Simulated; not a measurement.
# Cu2S2, r2SCAN: a self-consistent calculation at fixed positions

Program: an electronic-structure code (development build), plane waves with its own PAW datasets. The cell is a known structure type with other elements put in, at an estimated volume. It was generated, and needn't be a real material.

## Input

Lengths are in Å, energies in eV and positions fractional. Keys for the starting density, mixing and convergence are left out.

```yaml
crystal:
  lattice:
    - [3.77588195, 0.0, 0.0]
    - [-1.88794148, 3.27001491, 0.0]
    - [0.0, 0.0, 6.18402374]
  atoms:
    - { symbol: Cu, position: [0.3333, 0.6667, 0.0] }
    - { symbol: Cu, position: [0.6666, 0.3333, 0.5] }
    - { symbol: S, position: [0.3333, 0.6667, 0.3748] }
    - { symbol: S, position: [0.6666, 0.3333, 0.8748] }
kpoints:
  mp_grid: { grid: [6, 6, 3], shift: [0.0, 0.0, 0.0] }
magnetization:
  spin_polarized: false
scf:
  occupations: { method: fermi_dirac, width: 0.0757 }
  lower_state_search: "off"
hamiltonian:
  pseudopotentials: { kind: paw }
  xc: r2scan
basis:
  ecutwfc: 500
```

## Result

- Free energy: -15074.9685 eV per cell, -3768.7421 eV per atom (its zero depends on the PAW datasets)
- Energy extrapolated to zero smearing: -15074.9266 eV per cell
- Valence electrons: 50
- k-points at the start of the run: 26
- Spin: not polarised

Electrons near each atom are the smooth valence density's integral over a sphere (radii in Å: Cu 1.40, S 1.32). The spheres may overlap, only waves up to 11 Å⁻¹ are summed, and the values aren't ionic charges.

| Atom | Electrons |
|---|---|
| Cu 1 | 18.69 |
| Cu 2 | 18.69 |
| S 3 | 5.34 |
| S 4 | 5.34 |

Long-wave Fourier components of the smooth valence density, as its integral over the cell times exp(-iG·r), in electrons:

| h k l | d, Å | Re | Im |
|---|---|---|---|
| 0 1 0 | 3.270 | -18.0 | 0.00 |
| 1 0 0 | 3.270 | -18.0 | -0.01 |
| 1 -1 0 | 3.270 | -18.0 | -0.01 |
| 0 0 2 | 3.092 | 29.4 | 5.43 |
| 0 1 1 | 2.891 | 2.96 | 21.7 |
| 0 1 -1 | 2.891 | -2.96 | 21.7 |
| 1 0 1 | 2.891 | -2.96 | -21.7 |
| 1 0 -1 | 2.891 | 2.97 | -21.7 |
| 1 -1 1 | 2.891 | 2.96 | 21.7 |
| 1 -1 -1 | 2.891 | -2.97 | 21.7 |
| 0 1 2 | 2.247 | -12.4 | -1.26 |
| 0 1 -2 | 2.247 | -12.4 | 1.26 |
| 1 0 2 | 2.247 | -12.4 | -1.26 |
| 1 0 -2 | 2.247 | -12.4 | 1.25 |

This state isn't known to be the ground state.
